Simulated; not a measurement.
# Li11F12, PBEsol: a self-consistent calculation at fixed positions

Program: an electronic-structure code (development build), plane waves with its own PAW datasets. The cell is a crystal's, with a point defect. It was generated, and needn't be a real material.

## Input

Lengths are in Å, energies in eV and positions fractional. Keys for the starting density, mixing and convergence are left out.

```yaml
crystal:
  lattice:
    - [0.0, 4.05320881, 4.05320881]
    - [4.05320881, 0.0, 4.05320881]
    - [6.07981321, 6.07981321, 0.0]
  atoms:
    - { symbol: Li, position: [0.0, 0.0, 0.333333333] }
    - { symbol: Li, position: [0.0, 0.0, 0.666666667] }
    - { symbol: Li, position: [0.0, 0.5, 0.0] }
    - { symbol: Li, position: [0.0, 0.5, 0.333333333] }
    - { symbol: Li, position: [0.0, 0.5, 0.666666667] }
    - { symbol: Li, position: [0.5, 0.0, 0.0] }
    - { symbol: Li, position: [0.5, 0.0, 0.333333333] }
    - { symbol: Li, position: [0.5, 0.0, 0.666666667] }
    - { symbol: Li, position: [0.5, 0.5, 0.0] }
    - { symbol: Li, position: [0.5, 0.5, 0.333333333] }
    - { symbol: Li, position: [0.5, 0.5, 0.666666667] }
    - { symbol: F, position: [0.25, 0.25, 0.166666667] }
    - { symbol: F, position: [0.25, 0.25, 0.5] }
    - { symbol: F, position: [0.25, 0.25, 0.833333333], spin: 0.1667 }
    - { symbol: F, position: [0.25, 0.75, 0.166666667], spin: 0.1667 }
    - { symbol: F, position: [0.25, 0.75, 0.5] }
    - { symbol: F, position: [0.25, 0.75, 0.833333333], spin: 0.1667 }
    - { symbol: F, position: [0.75, 0.25, 0.166666667], spin: 0.1667 }
    - { symbol: F, position: [0.75, 0.25, 0.5] }
    - { symbol: F, position: [0.75, 0.25, 0.833333333], spin: 0.1667 }
    - { symbol: F, position: [0.75, 0.75, 0.166666667], spin: 0.1667 }
    - { symbol: F, position: [0.75, 0.75, 0.5] }
    - { symbol: F, position: [0.75, 0.75, 0.833333333] }
kpoints:
  mp_grid: { grid: [4, 4, 3], shift: [0.5, 0.5, 0.0] }
magnetization:
  spin_polarized: true
scf:
  occupations: { method: fermi_dirac }
hamiltonian:
  pseudopotentials: { kind: paw }
  xc: pbesol
basis:
  ecutwfc: 420
```

## Result

- Free energy: -11868.8018 eV per cell, -516.0349 eV per atom (its zero depends on the PAW datasets)
- Energy extrapolated to zero smearing: -11868.6593 eV per cell
- Valence electrons: 117
- k-points at the start of the run: 16
- Spin: collinear
- Total spin moment of the cell: about 0.6 μB

Electrons near each atom are the smooth valence density's integral over a sphere (radii in Å: Li 1.40, F 0.96). The spheres may overlap, only waves up to 11 Å⁻¹ are summed, and the values aren't ionic charges. The spin moments are the program's own, from other spheres that don't overlap.

| Atom | Electrons | Spin moment, μB |
|---|---|---|
| Li 1 | 3.53 | 0.00 |
| Li 2 | 3.53 | 0.00 |
| Li 3 | 3.51 | 0.00 |
| Li 4 | 3.53 | 0.00 |
| Li 5 | 3.53 | 0.00 |
| Li 6 | 3.51 | 0.00 |
| Li 7 | 3.53 | 0.00 |
| Li 8 | 3.53 | 0.00 |
| Li 9 | 3.51 | 0.00 |
| Li 10 | 3.55 | 0.00 |
| Li 11 | 3.55 | 0.00 |
| F 12 | 6.72 | 0.01 |
| F 13 | 6.73 | 0.01 |
| F 14 | 6.67 | 0.09 |
| F 15 | 6.67 | 0.09 |
| F 16 | 6.73 | 0.01 |
| F 17 | 6.67 | 0.09 |
| F 18 | 6.67 | 0.09 |
| F 19 | 6.73 | 0.01 |
| F 20 | 6.67 | 0.09 |
| F 21 | 6.67 | 0.09 |
| F 22 | 6.73 | 0.01 |
| F 23 | 6.72 | 0.01 |

Long-wave Fourier components of the smooth valence density, as its integral over the cell times exp(-iG·r), in electrons:

| h k l | d, Å | Re | Im |
|---|---|---|---|
| 0 0 1 | 7.020 | -2.55 | 0.00 |
| 1 1 1 | 4.964 | -2.29 | 0.00 |
| 0 1 0 | 4.680 | -2.24 | 0.00 |
| 1 0 0 | 4.680 | -2.24 | 0.00 |
| 0 1 1 | 4.680 | -2.25 | 0.00 |
| 1 0 1 | 4.680 | -2.25 | 0.00 |
| 1 1 0 | 4.053 | -2.14 | 0.00 |
| 1 1 2 | 4.053 | -2.10 | 0.00 |
| 0 0 2 | 3.510 | -1.94 | 0.00 |
| 0 1 -1 | 3.405 | -1.92 | 0.00 |
| 1 0 -1 | 3.405 | -1.92 | 0.00 |
| 0 1 2 | 3.405 | -1.97 | 0.00 |
| 1 0 2 | 3.405 | -1.97 | 0.00 |
| 1 -1 0 | 2.866 | -1.76 | 0.00 |

This state isn't known to be the ground state.
